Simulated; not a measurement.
# AgMgSb, r2SCAN: a self-consistent calculation at fixed positions

Program: an electronic-structure code (development build), plane waves with its own PAW datasets. The cell is a slab in vacuum. It was generated, and needn't be a real material.

## Input

Lengths are in Å, energies in eV and positions fractional. Keys for the starting density, mixing and convergence are left out.

```yaml
crystal:
  lattice:
    - [4.548396, 0.0, 0.0]
    - [2.116, -4.243044, 0.0]
    - [0.0, 0.0, 18.81413897]
  atoms:
    - { symbol: Ag, position: [0.430925, 0.431318, 0.48886169] }
    - { symbol: Mg, position: [0.806828, 0.795655, 0.54821212] }
    - { symbol: Sb, position: [0.116209, 0.101474, 0.45178788] }
kpoints:
  mp_grid: { grid: [5, 4, 1], shift: [0.0, 0.0, 0.0] }
magnetization:
  spin_polarized: false
scf:
  occupations: { method: gaussian, width: 0.152 }
  lower_state_search: "off"
hamiltonian:
  pseudopotentials: { kind: paw }
  xc: r2scan
efield:
  axis: 3
  dipole_correction: true
  amplitude: 0.277
basis:
  ecutwfc: 500
```

## Result

- Free energy: -16028.5316 eV per cell, -5342.8439 eV per atom (its zero depends on the PAW datasets)
- Energy extrapolated to zero smearing: -16028.5239 eV per cell
- Valence electrons: 44
- k-points at the start of the run: 11
- Spin: not polarised

Electrons near each atom are the smooth valence density's integral over a sphere (radii in Å: Ag 1.40, Mg 1.40, Sb 1.40). The spheres may overlap, only waves up to 11 Å⁻¹ are summed, and the values aren't ionic charges.

| Atom | Electrons |
|---|---|
| Ag 1 | 18.10 |
| Mg 2 | 8.67 |
| Sb 3 | 13.04 |

Long-wave Fourier components of the smooth valence density, as the integral over the cell of the density times exp(-iG·r), in electrons:

| h k l | d, Å | Re | Im |
|---|---|---|---|
| 0 0 1 | 18.814 | -42.2 | -2.87 |
| 0 0 2 | 9.407 | 37.4 | 5.26 |
| 0 0 3 | 6.271 | -30.4 | -6.84 |
| 0 0 4 | 4.704 | 22.5 | 7.55 |
| 0 1 0 | 4.243 | -2.65 | -5.48 |
| 0 1 1 | 4.139 | -1.48 | 4.36 |
| 0 1 -1 | 4.139 | 7.69 | 6.44 |
| 1 0 0 | 4.070 | -2.72 | -6.35 |
| 1 0 1 | 3.978 | -1.52 | 5.56 |
| 1 0 -1 | 3.978 | 7.83 | 6.86 |
| 1 1 0 | 3.946 | 5.61 | 5.40 |
| 0 1 2 | 3.868 | 4.20 | -3.39 |
| 0 1 -2 | 3.868 | -12.9 | -6.96 |
| 1 1 1 | 3.862 | -9.33 | -8.72 |

This state isn't known to be the ground state.
